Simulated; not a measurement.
# Ag4Hg2S4, PBE: a self-consistent calculation at fixed positions

Program: an electronic-structure code (development build), plane waves with its own PAW datasets. The cell matches entry 9009717 of the Crystallography Open Database, at 1.000 times its volume per atom.

## Input

Lengths are in Å, energies in eV and positions fractional. Keys for the starting density, mixing and convergence are left out.

```yaml
crystal:
  lattice:
    - [4.039585, 0.0, 0.0]
    - [0.0, 8.005366, 0.0]
    - [-1.937419, 0.0, 6.289878]
  atoms:
    - { symbol: Ag, position: [0.6297, 0.1511, 0.4081] }
    - { symbol: Ag, position: [0.3703, 0.6511, 0.0919] }
    - { symbol: Ag, position: [0.3703, 0.8489, 0.5919] }
    - { symbol: Ag, position: [0.6297, 0.3489, 0.9081] }
    - { symbol: Hg, position: [0.0, 0.0, 0.0] }
    - { symbol: Hg, position: [0.0, 0.5, 0.5] }
    - { symbol: S, position: [0.2014, 0.3705, 0.2338] }
    - { symbol: S, position: [0.7986, 0.8705, 0.2662] }
    - { symbol: S, position: [0.7986, 0.6295, 0.7662] }
    - { symbol: S, position: [0.2014, 0.1295, 0.7338] }
kpoints:
  mp_grid: { grid: [5, 3, 3], shift: [0.0, 0.5, 0.0] }
magnetization:
  spin_polarized: false
scf:
  occupations: { method: methfessel_paxton, width: 0.2633 }
  lower_state_search: "off"
hamiltonian:
  pseudopotentials: { kind: paw }
  xc: pbe
basis:
  ecutwfc: 420
```

## Result

- Free energy: -61597.9479 eV per cell, -6159.7948 eV per atom (its zero depends on the PAW datasets)
- Energy extrapolated to zero smearing: -61597.9486 eV per cell
- Valence electrons: 140
- k-points at the start of the run: 16
- Spin: not polarised

Electrons near each atom are the smooth valence density's integral over a sphere (radii in Å: Ag 1.40, Hg 1.40, S 1.32). The spheres may overlap, only waves up to 11 Å⁻¹ are summed, and the values aren't ionic charges.

| Atom | Electrons |
|---|---|
| Ag 1 | 18.00 |
| Ag 2 | 18.00 |
| Ag 3 | 18.00 |
| Ag 4 | 18.00 |
| Hg 5 | 18.65 |
| Hg 6 | 18.65 |
| S 7 | 5.35 |
| S 8 | 5.35 |
| S 9 | 5.35 |
| S 10 | 5.35 |

Long-wave Fourier components of the smooth valence density, as its integral over the cell times exp(-iG·r), in electrons:

| h k l | d, Å | Re | Im |
|---|---|---|---|
| 0 1 1 | 4.946 | 0.31 | 0.00 |
| 0 1 -1 | 4.946 | 0.31 | 0.00 |
| 0 2 0 | 4.003 | 10.1 | 0.00 |
| 1 0 0 | 3.861 | -6.26 | 0.00 |
| 1 1 0 | 3.477 | 23.9 | 0.00 |
| 1 -1 0 | 3.477 | -23.9 | 0.00 |
| 1 1 -1 | 3.456 | 24.7 | 0.00 |
| 1 -1 -1 | 3.456 | 24.7 | 0.00 |
| 0 2 1 | 3.377 | -15.8 | 0.00 |
| 0 2 -1 | 3.377 | 15.8 | 0.00 |
| 0 0 2 | 3.145 | 35.9 | 0.00 |
| 0 1 2 | 2.927 | 35.5 | 0.00 |
| 0 1 -2 | 2.927 | -35.5 | 0.00 |
| 1 0 -2 | 2.890 | 42.2 | 0.00 |

This state isn't known to be the ground state.
